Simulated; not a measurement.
# K4Ge2As4, PBEsol: a self-consistent calculation at fixed positions

Program: an electronic-structure code (development build), plane waves with its own PAW datasets. The cell is strained, with displaced atoms. It was generated, and needn't be a real material.

## Input

Lengths are in Å, energies in eV and positions fractional. Keys for the starting density, mixing and convergence are left out.

```yaml
crystal:
  lattice:
    - [0.167608, 0.141336, 6.368036]
    - [6.86642, -3.400644, 3.278286]
    - [6.698065, 3.399231, -2.938053]
  atoms:
    - { symbol: K, position: [0.318829, 0.065649, 0.676333] }
    - { symbol: K, position: [0.640684, 0.989787, 0.327916] }
    - { symbol: K, position: [0.15398, 0.707224, 0.989688] }
    - { symbol: K, position: [0.827815, 0.316774, 0.956056] }
    - { symbol: Ge, position: [0.197218, 0.507851, 0.485174] }
    - { symbol: Ge, position: [0.709617, 0.516659, 0.500405] }
    - { symbol: As, position: [0.335934, 0.784559, 0.439064] }
    - { symbol: As, position: [0.645394, 0.235742, 0.539901] }
    - { symbol: As, position: [0.151679, 0.475964, 0.709902] }
    - { symbol: As, position: [0.784761, 0.590428, 0.195963] }
kpoints:
  mp_grid: { grid: [4, 3, 3], shift: [0.0, 0.5, 0.5] }
magnetization:
  spin_polarized: false
scf:
  occupations: { method: cold, width: 0.0117 }
  lower_state_search: "off"
hamiltonian:
  pseudopotentials: { kind: paw }
  xc: pbesol
basis:
  ecutwfc: 420
```

## Result

- Free energy: -33823.4692 eV per cell, -3382.3469 eV per atom (its zero depends on the PAW datasets)
- Energy extrapolated to zero smearing: -33823.4692 eV per cell
- Valence electrons: 124
- k-points at the start of the run: 19
- Spin: not polarised

Electrons near each atom are the smooth valence density's integral over a sphere (radii in Å: K 1.40, Ge 1.40, As 1.40). The spheres may overlap, only waves up to 11 Å⁻¹ are summed, and the values aren't ionic charges.

| Atom | Electrons |
|---|---|
| K 1 | 7.86 |
| K 2 | 7.85 |
| K 3 | 7.82 |
| K 4 | 7.85 |
| Ge 5 | 13.82 |
| Ge 6 | 13.18 |
| As 7 | 14.15 |
| As 8 | 14.08 |
| As 9 | 14.79 |
| As 10 | 14.05 |

Long-wave Fourier components of the smooth valence density, as its integral over the cell times exp(-iG·r), in electrons:

| h k l | d, Å | Re | Im |
|---|---|---|---|
| 0 1 1 | 6.775 | 31.3 | 0.35 |
| 0 1 0 | 6.179 | -36.4 | 4.80 |
| 0 0 1 | 6.170 | -41.8 | 0.11 |
| 1 1 0 | 5.873 | -2.12 | 0.01 |
| 1 0 -1 | 5.645 | -0.98 | 0.19 |
| 1 0 0 | 4.793 | -3.46 | 0.99 |
| 1 1 -1 | 4.587 | 7.95 | -5.42 |
| 1 1 1 | 3.984 | -15.5 | -4.99 |
| 1 2 0 | 3.868 | 19.4 | -2.22 |
| 1 -1 -1 | 3.846 | 19.6 | 1.09 |
| 0 2 1 | 3.788 | -22.4 | 2.53 |
| 0 1 2 | 3.782 | -21.6 | 8.74 |
| 1 2 1 | 3.775 | -6.28 | -2.82 |
| 1 0 -2 | 3.732 | -13.4 | 5.18 |

This state isn't known to be the ground state.
